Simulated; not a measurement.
# Br6Ag2Ru, a composed functional: a self-consistent calculation at fixed positions

Program: an electronic-structure code (development build), plane waves with its own PAW datasets. The cell is a crystal's, with a point defect. It was generated, and needn't be a real material.

## Input

Lengths are in Å, energies in eV and positions fractional. Keys for the starting density, mixing and convergence are left out.

```yaml
crystal:
  lattice:
    - [6.667455, 0.044562, 0.043647]
    - [-3.295135, 5.74353, -0.005219]
    - [-3.283832, 1.915923, 6.009824]
  atoms:
    - { symbol: Br, position: [0.537521, 0.441408, 0.527871] }
    - { symbol: Ag, position: [0.774478, 0.214014, 0.319133] }
    - { symbol: Ag, position: [0.229416, 0.742388, 0.76377] }
    - { symbol: Br, position: [0.427884, 0.329521, 0.262699] }
    - { symbol: Br, position: [0.769255, 0.904028, 0.28339] }
    - { symbol: Br, position: [0.137158, 0.618542, 0.313372] }
    - { symbol: Br, position: [0.639002, 0.693443, 0.728344] }
    - { symbol: Br, position: [0.203198, 0.1497, 0.722778] }
    - { symbol: Ru, position: [0.81471, 0.32133, 0.716208] }
kpoints:
  mp_grid: { grid: [3, 4, 3], shift: [0.0, 0.0, 0.5] }
magnetization:
  spin_polarized: false
scf:
  occupations: { method: fermi_dirac }
  lower_state_search: "off"
hamiltonian:
  pseudopotentials: { kind: paw }
  xc: { exchange: r2scan, correlation: pbesol }
basis:
  ecutwfc: 500
```

## Result

- Free energy: -37908.6962 eV per cell, -4212.0774 eV per atom (its zero depends on the PAW datasets)
- Energy extrapolated to zero smearing: -37908.6408 eV per cell
- Valence electrons: 96
- k-points at the start of the run: 19
- Spin: not polarised

Electrons near each atom are the smooth valence density's integral over a sphere (radii in Å: Br 1.40, Ag 1.40, Ru 1.40). The spheres may overlap, only waves up to 11 Å⁻¹ are summed, and the values aren't ionic charges.

| Atom | Electrons |
|---|---|
| Br 1 | 7.29 |
| Ag 2 | 18.31 |
| Ag 3 | 17.82 |
| Br 4 | 6.49 |
| Br 5 | 6.41 |
| Br 6 | 6.14 |
| Br 7 | 6.21 |
| Br 8 | 6.14 |
| Ru 9 | 15.26 |

Long-wave Fourier components of the smooth valence density, as its integral over the cell times exp(-iG·r), in electrons:

| h k l | d, Å | Re | Im |
|---|---|---|---|
| 0 0 1 | 6.026 | -19.5 | 10.8 |
| 1 0 0 | 5.549 | 2.56 | 11.5 |
| 0 1 0 | 5.484 | -8.49 | -10.6 |
| 1 -1 -1 | 5.457 | -6.27 | 7.09 |
| 0 1 1 | 4.873 | -12.9 | 3.20 |
| 1 -1 0 | 4.862 | -28.1 | 2.71 |
| 1 0 -1 | 4.854 | -16.7 | -13.7 |
| 1 0 1 | 3.590 | 17.4 | -6.71 |
| 0 1 -1 | 3.547 | 18.9 | 16.0 |
| 1 -1 -2 | 3.536 | 31.4 | 7.53 |
| 1 1 0 | 3.349 | 31.9 | 0.14 |
| 2 -1 -1 | 3.333 | 14.5 | 0.80 |
| 1 -2 -1 | 3.311 | 9.11 | -3.67 |
| 0 1 2 | 3.071 | 1.74 | 5.49 |

This state isn't known to be the ground state.
